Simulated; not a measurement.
# Er2O2Cl2, a composed functional: a self-consistent calculation at fixed positions

Program: an electronic-structure code (development build), plane waves with its own PAW datasets. The cell is a known structure type with other elements put in, then strained and with its atoms displaced. It was generated, and needn't be a real material.

## Input

Lengths are in Å, energies in eV and positions fractional. Keys for the starting density, mixing and convergence are left out.

```yaml
crystal:
  lattice:
    - [3.879805, -0.061517, -0.141736]
    - [-0.061517, 3.814328, 0.050689]
    - [-0.238268, 0.085212, 6.635883]
  atoms:
    - { symbol: Er, position: [0.004767, 0.486752, 0.179007] }
    - { symbol: Er, position: [0.495344, 0.998764, 0.818746] }
    - { symbol: O, position: [0.000101, 0.996492, 0.99315] }
    - { symbol: O, position: [0.487682, 0.504428, 0.001763] }
    - { symbol: Cl, position: [0.003348, 0.499806, 0.641987] }
    - { symbol: Cl, position: [0.510895, 0.006871, 0.364815] }
kpoints:
  mp_grid: { grid: [5, 5, 3], shift: [0.0, 0.5, 0.5] }
magnetization:
  spin_polarized: false
scf:
  occupations: { method: fermi_dirac, width: 0.0113 }
  lower_state_search: standard
hamiltonian:
  pseudopotentials: { kind: paw }
  xc: { exchange: r2scan, correlation: pbesol }
basis:
  ecutwfc: 500
```

## Result

- Free energy: -27541.7112 eV per cell, -4590.2852 eV per atom (its zero depends on the PAW datasets)
- Energy extrapolated to zero smearing: -27541.7026 eV per cell
- Valence electrons: 70
- k-points at the start of the run: 38
- Spin: not polarised

Electrons near each atom are the smooth valence density's integral over a sphere (radii in Å: Er 1.40, O 0.95, Cl 1.28). The spheres may overlap, only waves up to 11 Å⁻¹ are summed, and the values aren't ionic charges.

| Atom | Electrons |
|---|---|
| Er 1 | 19.93 |
| Er 2 | 19.96 |
| O 3 | 5.76 |
| O 4 | 5.76 |
| Cl 5 | 6.32 |
| Cl 6 | 6.31 |

Long-wave Fourier components of the smooth valence density, as the integral over the cell of the density times exp(-iG·r), in electrons:

| h k l | d, Å | Re | Im |
|---|---|---|---|
| 0 0 1 | 6.621 | 20.4 | 0.48 |
| 1 0 0 | 3.871 | 0.02 | -1.19 |
| 0 1 0 | 3.812 | 0.05 | -1.19 |
| 1 0 -1 | 3.451 | 0.06 | 20.7 |
| 0 1 1 | 3.339 | -1.71 | 21.7 |
| 0 0 2 | 3.311 | -11.2 | 0.08 |
| 0 1 -1 | 3.269 | 1.08 | -21.8 |
| 1 0 1 | 3.242 | 0.59 | -22.0 |
| 1 -1 0 | 2.759 | -24.8 | 1.75 |
| 1 1 0 | 2.675 | -24.1 | -0.52 |
| 1 -1 -1 | 2.611 | -0.80 | 0.88 |
| 1 0 -2 | 2.610 | 0.32 | 25.5 |
| 0 1 2 | 2.530 | -0.89 | 26.1 |
| 1 1 -1 | 2.509 | 0.58 | -0.39 |

This state isn't known to be the ground state. Spin polarisation was switched off, and a magnetic state may lie much lower.
